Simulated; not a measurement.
# Y2P2Cl2, a composed functional: a self-consistent calculation at fixed positions

Program: an electronic-structure code (development build), plane waves with its own PAW datasets. The cell is a known structure type with other elements put in, at an estimated volume. It was generated, and needn't be a real material.

## Input

Lengths are in Å, energies in eV and positions fractional. Keys for the starting density, mixing and convergence are left out.

```yaml
crystal:
  lattice:
    - [4.10337, 0.0, 0.0]
    - [0.0, 4.10337, 0.0]
    - [0.0, 0.0, 6.935673]
  atoms:
    - { symbol: "Y", position: [0.0, 0.5, 0.18] }
    - { symbol: "Y", position: [0.5, 0.0, 0.82] }
    - { symbol: P, position: [0.0, 0.0, 0.0] }
    - { symbol: P, position: [0.5, 0.5, 0.0] }
    - { symbol: Cl, position: [0.0, 0.5, 0.64] }
    - { symbol: Cl, position: [0.5, 0.0, 0.36] }
kpoints:
  mp_grid: { grid: [3, 3, 2], shift: [0, 0, 0] }
magnetization:
  spin_polarized: false
scf:
  occupations: { method: cold, width: 0.0101 }
hamiltonian:
  pseudopotentials: { kind: paw }
  xc:
    exchange: pbe
    correlation: pbe
    exx: { coeff: 0.38, omega: 0.164 }
basis:
  ecutwfc: 420
```

## Result

The hybrid ran on the mesh above. Its free energy and density were then corrected to a 5×5×3 mesh, by adding the change that a PBE run showed between the two meshes.

- Free energy: -11382.6552 eV per cell, -1897.1092 eV per atom (its zero depends on the PAW datasets)
- Valence electrons: 46
- k-points at the start of the run: 6
- Spin: not polarised

Electrons near each atom are the smooth valence density's integral over a sphere (radii in Å: Y 1.40, P 1.39, Cl 1.28). The spheres may overlap, only waves up to 11 Å⁻¹ are summed, and the values aren't ionic charges.

| Atom | Electrons |
|---|---|
| Y 1 | 9.34 |
| Y 2 | 9.34 |
| P 3 | 5.14 |
| P 4 | 5.14 |
| Cl 5 | 6.26 |
| Cl 6 | 6.26 |

Long-wave Fourier components of the smooth valence density, as its integral over the cell times exp(-iG·r), in electrons:

| h k l | d, Å | Re | Im |
|---|---|---|---|
| 0 0 1 | 6.936 | 8.37 | 0.00 |
| 0 1 1 | 3.532 | 0.00 | 4.50 |
| 0 1 -1 | 3.532 | 0.00 | -4.50 |
| 1 0 1 | 3.532 | 0.00 | -4.50 |
| 1 0 -1 | 3.532 | 0.00 | 4.50 |
| 0 0 2 | 3.468 | -4.41 | 0.00 |
| 1 1 0 | 2.901 | -13.3 | 0.00 |
| 1 -1 0 | 2.901 | -13.3 | 0.00 |
| 1 1 1 | 2.677 | 2.69 | 0.00 |
| 1 1 -1 | 2.677 | 2.69 | 0.00 |
| 1 -1 1 | 2.677 | 2.69 | 0.00 |
| 1 -1 -1 | 2.677 | 2.69 | 0.00 |
| 0 1 2 | 2.649 | 0.00 | 12.8 |
| 0 1 -2 | 2.649 | 0.00 | -12.8 |

This state isn't known to be the ground state.
